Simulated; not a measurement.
# K2Cu2O4, PBE +U: a self-consistent calculation at fixed positions

Program: an electronic-structure code (development build), plane waves with its own PAW datasets. The cell matches entry 1527505 of the Crystallography Open Database, at 1.042 times its volume per atom.

## Input

Lengths are in Å, energies in eV and positions fractional. Keys for the starting density, mixing and convergence are left out.

```yaml
crystal:
  lattice:
    - [2.21531877, 5.95652071, 0.0]
    - [2.21531877, -5.95652071, 0.0]
    - [0.0, 0.0, -5.49520719]
  atoms:
    - { symbol: K, position: [0.3, 0.7, 0.75] }
    - { symbol: K, position: [0.7, 0.3, 0.25] }
    - { symbol: Cu, position: [0.0, 0.0, 0.75] }
    - { symbol: Cu, position: [0.0, 0.0, 0.25] }
    - { symbol: O, position: [0.106, 0.894, 0.0] }
    - { symbol: O, position: [0.894, 0.106, 0.5] }
    - { symbol: O, position: [0.894, 0.106, 0.0] }
    - { symbol: O, position: [0.106, 0.894, 0.5] }
kpoints:
  mp_grid: { grid: [4, 4, 4], shift: [0.5, 0.5, 0.0] }
magnetization:
  spin_polarized: true
scf:
  occupations: { method: fermi_dirac, width: 0.0193 }
hamiltonian:
  pseudopotentials: { kind: paw }
  xc: pbe
  hubbard:
    projectors: all-electron-ortho-atomic
    sites: [{ species: Cu, l: d, u: 3.63, j: 0.64 }]
basis:
  ecutwfc: 420
```

## Result

- Free energy: -18592.1407 eV per cell, -2324.0176 eV per atom (its zero depends on the PAW datasets)
- Energy extrapolated to zero smearing: -18592.1407 eV per cell
- Valence electrons: 80
- k-points at the start of the run: 18
- Spin: collinear, with every site's spin moment under 0.01 μB

Electrons near each atom are the smooth valence density's integral over a sphere (radii in Å: K 1.40, Cu 1.40, O 0.95). The spheres may overlap, only waves up to 11 Å⁻¹ are summed, and the values aren't ionic charges.

| Atom | Electrons |
|---|---|
| K 1 | 7.86 |
| K 2 | 7.86 |
| Cu 3 | 19.61 |
| Cu 4 | 19.61 |
| O 5 | 5.59 |
| O 6 | 5.59 |
| O 7 | 5.59 |
| O 8 | 5.59 |

Long-wave Fourier components of the smooth valence density, as its integral over the cell times exp(-iG·r), in electrons:

| h k l | d, Å | Re | Im |
|---|---|---|---|
| 1 -1 0 | 5.957 | 28.2 | 0.00 |
| 0 1 0 | 4.153 | 44.8 | 0.00 |
| 1 0 0 | 4.153 | 44.8 | 0.00 |
| 1 -1 1 | 4.039 | -7.40 | 0.00 |
| 1 -1 -1 | 4.039 | 7.40 | 0.00 |
| 0 1 1 | 3.313 | -10.5 | 0.00 |
| 0 1 -1 | 3.313 | 10.5 | 0.00 |
| 1 0 1 | 3.313 | 10.5 | 0.00 |
| 1 0 -1 | 3.313 | -10.5 | 0.00 |
| 2 -2 0 | 2.978 | 15.7 | 0.00 |
| 1 -2 0 | 2.957 | 29.3 | 0.00 |
| 2 -1 0 | 2.957 | 29.3 | 0.00 |
| 0 0 2 | 2.748 | -20.0 | 0.00 |
| 2 -2 1 | 2.618 | 8.43 | 0.00 |

This state isn't known to be the ground state.
